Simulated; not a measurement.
# F3RbCa, a composed functional: a self-consistent calculation at fixed positions

Program: an electronic-structure code (development build), plane waves with its own PAW datasets. The cell is strained, with displaced atoms. It was generated, and needn't be a real material.

## Input

Lengths are in Å, energies in eV and positions fractional. Keys for the starting density, mixing and convergence are left out.

```yaml
crystal:
  lattice:
    - [4.336395, -0.039491, -0.079502]
    - [-0.039491, 4.387335, 0.188425]
    - [-0.079502, 0.188425, 4.435613]
  atoms:
    - { symbol: F, position: [0.997101, 0.472411, 0.511754] }
    - { symbol: F, position: [0.504603, 0.023682, 0.515435] }
    - { symbol: F, position: [0.50519, 0.531565, 0.003946] }
    - { symbol: Rb, position: [0.010416, 0.988589, 0.005915] }
    - { symbol: Ca, position: [0.506141, 0.526701, 0.513261] }
kpoints:
  mp_grid: { grid: [4, 4, 4], shift: [0.5, 0.0, 0.0] }
magnetization:
  spin_polarized: false
scf:
  occupations: { method: fermi_dirac, width: 0.1023 }
  lower_state_search: "off"
hamiltonian:
  pseudopotentials: { kind: paw }
  xc: { exchange: b88, correlation: lyp }
basis:
  ecutwfc: 420
```

## Result

- Free energy: -7543.9741 eV per cell, -1508.7948 eV per atom (its zero depends on the PAW datasets)
- Energy extrapolated to zero smearing: -7543.9741 eV per cell
- Valence electrons: 40
- k-points at the start of the run: 32
- Spin: not polarised

Electrons near each atom are the smooth valence density's integral over a sphere (radii in Å: F 0.96, Rb 1.40, Ca 1.40). The spheres may overlap, only waves up to 11 Å⁻¹ are summed, and the values aren't ionic charges.

| Atom | Electrons |
|---|---|
| F 1 | 6.73 |
| F 2 | 6.73 |
| F 3 | 6.73 |
| Rb 4 | 7.45 |
| Ca 5 | 8.80 |

Long-wave Fourier components of the smooth valence density, as the integral over the cell of the density times exp(-iG·r), in electrons:

| h k l | d, Å | Re | Im |
|---|---|---|---|
| 0 0 1 | 4.421 | -7.60 | 1.32 |
| 0 1 0 | 4.375 | -7.41 | 0.83 |
| 1 0 0 | 4.334 | -7.65 | 0.40 |
| 0 1 1 | 3.251 | 4.92 | 1.94 |
| 1 0 -1 | 3.151 | 4.62 | 0.05 |
| 1 -1 0 | 3.104 | 4.46 | 1.30 |
| 1 1 0 | 3.055 | 4.34 | -2.53 |
| 1 0 1 | 3.042 | 4.31 | -1.21 |
| 0 1 -1 | 2.986 | 4.15 | 2.59 |
| 1 -1 -1 | 2.649 | 13.8 | 0.24 |
| 1 1 1 | 2.555 | 13.3 | -0.74 |
| 1 1 -1 | 2.474 | 12.8 | 0.61 |
| 1 -1 1 | 2.444 | 12.7 | -1.06 |
| 0 0 2 | 2.211 | 19.8 | -2.60 |

This state isn't known to be the ground state.
